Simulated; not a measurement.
# Bi2O4Cl, a composed functional: a self-consistent calculation at fixed positions

Program: an electronic-structure code (development build), plane waves with its own PAW datasets. The cell is a crystal's, with a point defect. It was generated, and needn't be a real material.

## Input

Lengths are in Å, energies in eV and positions fractional. Keys for the starting density, mixing and convergence are left out.

```yaml
crystal:
  lattice:
    - [3.777967, -0.141265, 0.060186]
    - [-0.141265, 4.106168, -0.019684]
    - [0.138539, -0.045309, 9.371843]
  atoms:
    - { symbol: Bi, position: [0.47292, 0.519005, 0.719277] }
    - { symbol: Bi, position: [0.520706, 0.476383, 0.290392] }
    - { symbol: O, position: [0.496864, 0.980952, 0.82794] }
    - { symbol: O, position: [0.026071, 0.476796, 0.80149] }
    - { symbol: O, position: [0.47101, 0.936849, 0.143051] }
    - { symbol: O, position: [0.985941, 0.516312, 0.161241] }
    - { symbol: Cl, position: [0.023062, 0.015934, 0.497171] }
kpoints:
  mp_grid: { grid: [5, 5, 2], shift: [0.5, 0.0, 0.0] }
magnetization:
  spin_polarized: false
scf:
  occupations: { method: fermi_dirac }
  lower_state_search: "off"
hamiltonian:
  pseudopotentials: { kind: paw }
  xc:
    exchange: { pbe: { weight: 1.0, kappa: 0.518, mu: 0.136 } }
    correlation: pbe
basis:
  ecutwfc: 420
```

## Result

- Free energy: -27772.2135 eV per cell, -3967.4591 eV per atom (its zero depends on the PAW datasets)
- Energy extrapolated to zero smearing: -27772.0831 eV per cell
- Valence electrons: 61
- k-points at the start of the run: 26
- Spin: not polarised

Electrons near each atom are the smooth valence density's integral over a sphere (radii in Å: Bi 1.40, O 0.95, Cl 1.28). The spheres may overlap, only waves up to 11 Å⁻¹ are summed, and the values aren't ionic charges.

| Atom | Electrons |
|---|---|
| Bi 1 | 13.08 |
| Bi 2 | 12.62 |
| O 3 | 5.37 |
| O 4 | 5.65 |
| O 5 | 5.24 |
| O 6 | 5.40 |
| Cl 7 | 6.12 |

Long-wave Fourier components of the smooth valence density, as its integral over the cell times exp(-iG·r), in electrons:

| h k l | d, Å | Re | Im |
|---|---|---|---|
| 0 0 1 | 9.368 | -1.16 | 1.26 |
| 0 0 2 | 4.684 | -25.0 | -0.92 |
| 0 1 0 | 4.098 | -15.4 | 1.56 |
| 1 0 0 | 3.770 | -14.1 | -2.38 |
| 0 1 -1 | 3.765 | 1.13 | 2.02 |
| 0 1 1 | 3.744 | 0.35 | 2.20 |
| 1 0 1 | 3.534 | 1.86 | -0.18 |
| 1 0 -1 | 3.461 | -4.20 | 0.18 |
| 0 0 3 | 3.123 | -10.0 | -6.53 |
| 0 1 -2 | 3.096 | 17.1 | -0.92 |
| 0 1 2 | 3.072 | 22.9 | -0.26 |
| 1 0 2 | 2.981 | 14.4 | -0.96 |
| 1 0 -2 | 2.894 | 15.4 | 1.86 |
| 1 -1 0 | 2.879 | 1.03 | 1.74 |

This state isn't known to be the ground state.
